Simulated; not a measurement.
# LuNiO2, r2SCAN: a self-consistent calculation at fixed positions

Program: an electronic-structure code (development build), plane waves with its own PAW datasets. The cell is a known structure type with other elements put in, then strained and with its atoms displaced. It was generated, and needn't be a real material.

## Input

Lengths are in Å, energies in eV and positions fractional. Keys for the starting density, mixing and convergence are left out.

```yaml
crystal:
  lattice:
    - [1.439318, 2.517065, -0.015052]
    - [-1.513827, 2.560082, 0.011778]
    - [-0.019798, -1.695527, 5.09799]
  atoms:
    - { symbol: Lu, position: [0.503594, 0.549149, 0.536003] }
    - { symbol: Ni, position: [0.033357, 0.979011, 0.005483] }
    - { symbol: O, position: [0.275227, 0.31157, 0.794086] }
    - { symbol: O, position: [0.74498, 0.726976, 0.186533] }
kpoints:
  mp_grid: { grid: [7, 7, 4], shift: [0.5, 0.5, 0.5] }
magnetization:
  spin_polarized: true
scf:
  occupations: { method: fermi_dirac }
hamiltonian:
  pseudopotentials: { kind: paw }
  xc: r2scan
basis:
  ecutwfc: 500
```

## Result

- Free energy: -21727.0815 eV per cell, -5431.7704 eV per atom (its zero depends on the PAW datasets)
- Energy extrapolated to zero smearing: -21727.0607 eV per cell
- Valence electrons: 55
- k-points at the start of the run: 98
- Spin: collinear
- Total spin moment of the cell: about 1.5 μB

Electrons near each atom are the smooth valence density's integral over a sphere (radii in Å: Lu 1.40, Ni 1.38, O 0.95). The spheres may overlap, only waves up to 11 Å⁻¹ are summed, and the values aren't ionic charges. The spin moments are the program's own, from other spheres that don't overlap.

| Atom | Electrons | Spin moment, μB |
|---|---|---|
| Lu 1 | 23.57 | -0.06 |
| Ni 2 | 18.55 | 1.47 |
| O 3 | 5.94 | 0.09 |
| O 4 | 5.83 | 0.16 |

Long-wave Fourier components of the smooth valence density, as its integral over the cell times exp(-iG·r), in electrons:

| h k l | d, Å | Re | Im |
|---|---|---|---|
| 0 0 1 | 5.096 | -1.31 | 4.47 |
| 0 1 0 | 2.555 | -4.53 | 6.63 |
| 0 0 2 | 2.548 | 20.2 | -8.47 |
| 1 1 -1 | 2.504 | -2.72 | 1.01 |
| 1 0 0 | 2.480 | -3.91 | -2.15 |
| 0 1 -1 | 2.438 | 19.3 | 2.14 |
| 1 1 0 | 2.407 | 19.1 | -4.43 |
| 1 0 -1 | 2.405 | 19.0 | 1.80 |
| 0 1 1 | 2.156 | 28.3 | -6.15 |
| 1 1 -2 | 2.116 | 30.2 | -0.39 |
| 1 0 1 | 2.088 | 29.2 | -5.88 |
| 1 0 -2 | 1.960 | -4.12 | -5.94 |
| 0 1 -2 | 1.960 | -4.27 | 0.94 |
| 1 1 1 | 1.951 | -3.93 | 5.76 |

This state isn't known to be the ground state.
